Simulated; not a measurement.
# S4Cs2Mn3, a composed functional: a self-consistent calculation at fixed positions

Program: an electronic-structure code (development build), plane waves with its own PAW datasets. The cell is a known structure type with other elements put in, at an estimated volume. It was generated, and needn't be a real material.

## Input

Lengths are in Å, energies in eV and positions fractional. Keys for the starting density, mixing and convergence are left out.

```yaml
crystal:
  lattice:
    - [3.15040237, 0.0, 5.33128966]
    - [3.15165813, -7.04163308, 0.0]
    - [3.1529139, 0.0, -5.33128966]
  atoms:
    - { symbol: S, position: [0.557, 0.214, 0.22] }
    - { symbol: S, position: [0.229, 0.214, 0.566] }
    - { symbol: S, position: [0.443, 0.786, 0.78] }
    - { symbol: S, position: [0.771, 0.786, 0.434] }
    - { symbol: Cs, position: [0.163, 0.674, 0.163] }
    - { symbol: Cs, position: [0.837, 0.326, 0.837] }
    - { symbol: Mn, position: [0.5, 0.0, 0.5] }
    - { symbol: Mn, position: [0.0, 0.0, 0.5] }
    - { symbol: Mn, position: [0.5, 0.0, 0.0] }
kpoints:
  mp_grid: { grid: [4, 3, 4], shift: [0.0, 0.5, 0.0] }
magnetization:
  spin_polarized: false
scf:
  occupations: { method: fermi_dirac, width: 0.0339 }
  lower_state_search: "off"
hamiltonian:
  pseudopotentials: { kind: paw }
  xc:
    exchange: { pbe: { weight: 1.0, kappa: 0.687, mu: 0.1228 } }
    correlation: { pbe: { weight: 1.0, beta: 0.0438 } }
basis:
  ecutwfc: 420
```

## Result

- Free energy: -26318.1518 eV per cell, -2924.2391 eV per atom (its zero depends on the PAW datasets)
- Energy extrapolated to zero smearing: -26318.0878 eV per cell
- Valence electrons: 87
- k-points at the start of the run: 26
- Spin: not polarised

Electrons near each atom are the smooth valence density's integral over a sphere (radii in Å: S 1.32, Cs 1.40, Mn 1.40). The spheres may overlap, only waves up to 11 Å⁻¹ are summed, and the values aren't ionic charges.

| Atom | Electrons |
|---|---|
| S 1 | 5.35 |
| S 2 | 5.35 |
| S 3 | 5.35 |
| S 4 | 5.35 |
| Cs 5 | 6.68 |
| Cs 6 | 6.68 |
| Mn 7 | 14.54 |
| Mn 8 | 14.48 |
| Mn 9 | 14.59 |

Long-wave Fourier components of the smooth valence density, as its integral over the cell times exp(-iG·r), in electrons:

| h k l | d, Å | Re | Im |
|---|---|---|---|
| 0 1 0 | 7.042 | 39.7 | 0.00 |
| 1 0 -1 | 5.331 | -10.7 | 0.00 |
| 0 0 1 | 5.064 | -13.4 | 0.00 |
| 0 1 1 | 5.064 | -13.4 | 0.00 |
| 1 0 0 | 5.063 | -14.1 | 0.00 |
| 1 1 0 | 5.063 | -14.1 | 0.00 |
| 1 1 -1 | 4.250 | -18.6 | 0.00 |
| 1 -1 -1 | 4.250 | -18.6 | 0.00 |
| 0 1 -1 | 3.550 | -16.6 | 0.00 |
| 0 2 1 | 3.550 | -16.6 | 0.00 |
| 1 2 0 | 3.550 | -16.3 | 0.00 |
| 1 -1 0 | 3.550 | -16.3 | 0.00 |
| 0 2 0 | 3.521 | 17.5 | 0.00 |
| 1 1 1 | 3.152 | 7.13 | 0.00 |

This state isn't known to be the ground state.
